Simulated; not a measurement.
# NaFeZr2F11, a composed functional: a self-consistent calculation at fixed positions

Program: an electronic-structure code (development build), plane waves with its own PAW datasets. The cell is strained, with displaced atoms. It was generated, and needn't be a real material.

## Input

Lengths are in Å, energies in eV and positions fractional. Keys for the starting density, mixing and convergence are left out.

```yaml
crystal:
  lattice:
    - [4.612769, 3.433143, 0.000304]
    - [4.602548, -3.419382, 0.003863]
    - [3.479286, 0.008877, -7.070099]
  atoms:
    - { symbol: Na, position: [0.021801, 0.999156, 0.970613] }
    - { symbol: Fe, position: [0.004858, 0.98637, 0.499024] }
    - { symbol: Zr, position: [0.468078, 0.493485, 0.776556] }
    - { symbol: Zr, position: [0.507358, 0.489469, 0.220275] }
    - { symbol: F, position: [0.535573, 0.494589, 0.477692] }
    - { symbol: F, position: [0.337456, 0.6658, 0.999358] }
    - { symbol: F, position: [0.651376, 0.347689, 0.016456] }
    - { symbol: F, position: [0.23206, 0.252895, 0.376197] }
    - { symbol: F, position: [0.774256, 0.763475, 0.618126] }
    - { symbol: F, position: [0.237104, 0.276191, 0.908677] }
    - { symbol: F, position: [0.762231, 0.710887, 0.096165] }
    - { symbol: F, position: [0.263005, 0.802376, 0.676464] }
    - { symbol: F, position: [0.195629, 0.771162, 0.306393] }
    - { symbol: F, position: [0.778775, 0.179983, 0.309291] }
    - { symbol: F, position: [0.804961, 0.22543, 0.69034] }
kpoints:
  mp_grid: { grid: [4, 4, 3], shift: [0.0, 0.0, 0.0] }
magnetization:
  spin_polarized: false
scf:
  occupations: { method: fermi_dirac }
  lower_state_search: "off"
hamiltonian:
  pseudopotentials: { kind: paw }
  xc: { exchange: b88, correlation: vwn5 }
basis:
  ecutwfc: 420
```

## Result

- Free energy: -23531.0422 eV per cell, -1568.7361 eV per atom (its zero depends on the PAW datasets)
- Energy extrapolated to zero smearing: -23531.0138 eV per cell
- Valence electrons: 126
- k-points at the start of the run: 26
- Spin: not polarised

Electrons near each atom are the smooth valence density's integral over a sphere (radii in Å: Na 1.40, Fe 1.40, Zr 1.40, F 0.96). The spheres may overlap, only waves up to 11 Å⁻¹ are summed, and the values aren't ionic charges.

| Atom | Electrons |
|---|---|
| Na 1 | 8.35 |
| Fe 2 | 15.47 |
| Zr 3 | 10.36 |
| Zr 4 | 10.50 |
| F 5 | 6.76 |
| F 6 | 6.82 |
| F 7 | 6.86 |
| F 8 | 6.73 |
| F 9 | 6.74 |
| F 10 | 6.80 |
| F 11 | 6.76 |
| F 12 | 6.78 |
| F 13 | 6.73 |
| F 14 | 6.74 |
| F 15 | 6.71 |

Long-wave Fourier components of the smooth valence density, as its integral over the cell times exp(-iG·r), in electrons:

| h k l | d, Å | Re | Im |
|---|---|---|---|
| 0 0 1 | 7.072 | -5.36 | -0.98 |
| 1 0 0 | 5.282 | -1.49 | -1.57 |
| 0 1 0 | 5.271 | -4.97 | 0.61 |
| 1 0 1 | 4.956 | -10.5 | -1.01 |
| 0 1 1 | 4.942 | -16.3 | 1.29 |
| 1 1 1 | 4.550 | -5.25 | -1.46 |
| 1 1 0 | 4.135 | 53.0 | 0.02 |
| 1 0 -1 | 3.754 | -12.0 | -3.37 |
| 0 1 -1 | 3.752 | -11.6 | -3.98 |
| 1 1 2 | 3.578 | -1.58 | -0.72 |
| 0 0 2 | 3.536 | 11.9 | 1.93 |
| 1 -1 0 | 3.426 | 35.0 | -1.86 |
| 1 0 2 | 3.419 | 38.6 | 2.92 |
| 0 1 2 | 3.412 | 35.2 | 4.29 |

This state isn't known to be the ground state.
